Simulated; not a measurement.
# Te4Ni6O12Br4, a composed functional: a self-consistent calculation at fixed positions

Program: an electronic-structure code (development build), plane waves with its own PAW datasets. The cell is a slab in vacuum. It was generated, and needn't be a real material.

## Input

Lengths are in Å, energies in eV and positions fractional. Keys for the starting density, mixing and convergence are left out.

```yaml
crystal:
  lattice:
    - [5.691281, 0.0, 0.0]
    - [2.187626, 5.172583, 0.0]
    - [0.0, 0.0, 24.017932]
  atoms:
    - { symbol: Te, position: [0.834728, 0.88929, 0.248662] }
    - { symbol: Te, position: [0.05278, 0.13932, 0.580323] }
    - { symbol: Te, position: [0.392824, 0.391943, 0.080323] }
    - { symbol: Te, position: [0.605076, 0.68915, 0.411566] }
    - { symbol: Ni, position: [0.223777, 0.27121, 0.209662] }
    - { symbol: Ni, position: [0.458433, 0.557065, 0.540867] }
    - { symbol: Ni, position: [0.00806, 0.002065, 0.119002] }
    - { symbol: Ni, position: [0.222155, 0.300472, 0.45053] }
    - { symbol: O, position: [0.508347, 0.981237, 0.208671] }
    - { symbol: O, position: [0.751874, 0.231953, 0.541196] }
    - { symbol: O, position: [0.320868, 0.716514, 0.122523] }
    - { symbol: O, position: [0.515468, 0.025026, 0.448354] }
    - { symbol: O, position: [0.673019, 0.323603, 0.12124] }
    - { symbol: O, position: [0.927424, 0.619284, 0.45103] }
    - { symbol: O, position: [0.911383, 0.552577, 0.207732] }
    - { symbol: O, position: [0.13016, 0.855094, 0.535466] }
    - { symbol: Ni, position: [0.588495, 0.632522, 0.169038] }
    - { symbol: Ni, position: [0.833918, 0.935668, 0.494824] }
    - { symbol: O, position: [0.231287, 0.230645, 0.125704] }
    - { symbol: O, position: [0.43851, 0.532758, 0.452935] }
    - { symbol: O, position: [0.991531, 0.037996, 0.208948] }
    - { symbol: O, position: [0.196199, 0.347268, 0.54052] }
    - { symbol: Br, position: [0.410751, 0.474931, 0.282597] }
    - { symbol: Br, position: [0.617138, 0.756438, 0.61382] }
    - { symbol: Br, position: [0.819943, 0.818663, 0.047255] }
    - { symbol: Br, position: [0.012026, 0.113945, 0.377377] }
kpoints:
  mp_grid: { grid: [4, 4, 1], shift: [0.5, 0.5, 0.0] }
magnetization:
  spin_polarized: false
scf:
  occupations: { method: fermi_dirac }
  lower_state_search: "off"
hamiltonian:
  pseudopotentials: { kind: paw }
  xc: { exchange: { rpw86: 0.22, slater: 0.78 }, correlation: lyp }
basis:
  ecutwfc: 420
```

## Result

- Free energy: -79301.5256 eV per cell, -3050.0587 eV per atom (its zero depends on the PAW datasets)
- Energy extrapolated to zero smearing: -79301.0670 eV per cell
- Valence electrons: 272
- k-points at the start of the run: 8
- Spin: not polarised

Electrons near each atom are the smooth valence density's integral over a sphere (radii in Å: Te 1.40, Ni 1.38, O 0.95, Br 1.40). The spheres may overlap, only waves up to 11 Å⁻¹ are summed, and the values aren't ionic charges.

| Atom | Electrons |
|---|---|
| Te 1 | 14.78 |
| Te 2 | 14.85 |
| Te 3 | 14.82 |
| Te 4 | 14.60 |
| Ni 5 | 18.08 |
| Ni 6 | 17.63 |
| Ni 7 | 17.64 |
| Ni 8 | 17.94 |
| O 9 | 5.68 |
| O 10 | 5.76 |
| O 11 | 5.71 |
| O 12 | 5.71 |
| O 13 | 5.78 |
| O 14 | 5.66 |
| O 15 | 5.65 |
| O 16 | 5.78 |
| Ni 17 | 18.03 |
| Ni 18 | 18.08 |
| O 19 | 5.66 |
| O 20 | 5.69 |
| O 21 | 5.77 |
| O 22 | 5.59 |
| Br 23 | 5.98 |
| Br 24 | 5.99 |
| Br 25 | 5.98 |
| Br 26 | 5.97 |

Long-wave Fourier components of the smooth valence density, as its integral over the cell times exp(-iG·r), in electrons:

| h k l | d, Å | Re | Im |
|---|---|---|---|
| 0 0 1 | 24.018 | -61.2 | -111 |
| 0 0 2 | 12.009 | 47.3 | -76.3 |
| 0 0 3 | 8.006 | -110 | -5.40 |
| 0 0 4 | 6.005 | 10.3 | 21.9 |
| 1 0 0 | 5.242 | -1.54 | -7.36 |
| 0 1 0 | 5.173 | 1.80 | -5.09 |
| 1 0 1 | 5.121 | -2.34 | -0.70 |
| 1 0 -1 | 5.121 | 1.73 | -4.24 |
| 0 1 1 | 5.057 | 0.59 | -3.54 |
| 0 1 -1 | 5.057 | 2.21 | -1.16 |
| 1 0 2 | 4.804 | -15.0 | -10.2 |
| 1 0 -2 | 4.804 | 5.10 | -1.18 |
| 0 0 5 | 4.804 | 4.76 | -3.44 |
| 0 1 2 | 4.751 | -17.1 | -7.62 |

This state isn't known to be the ground state.
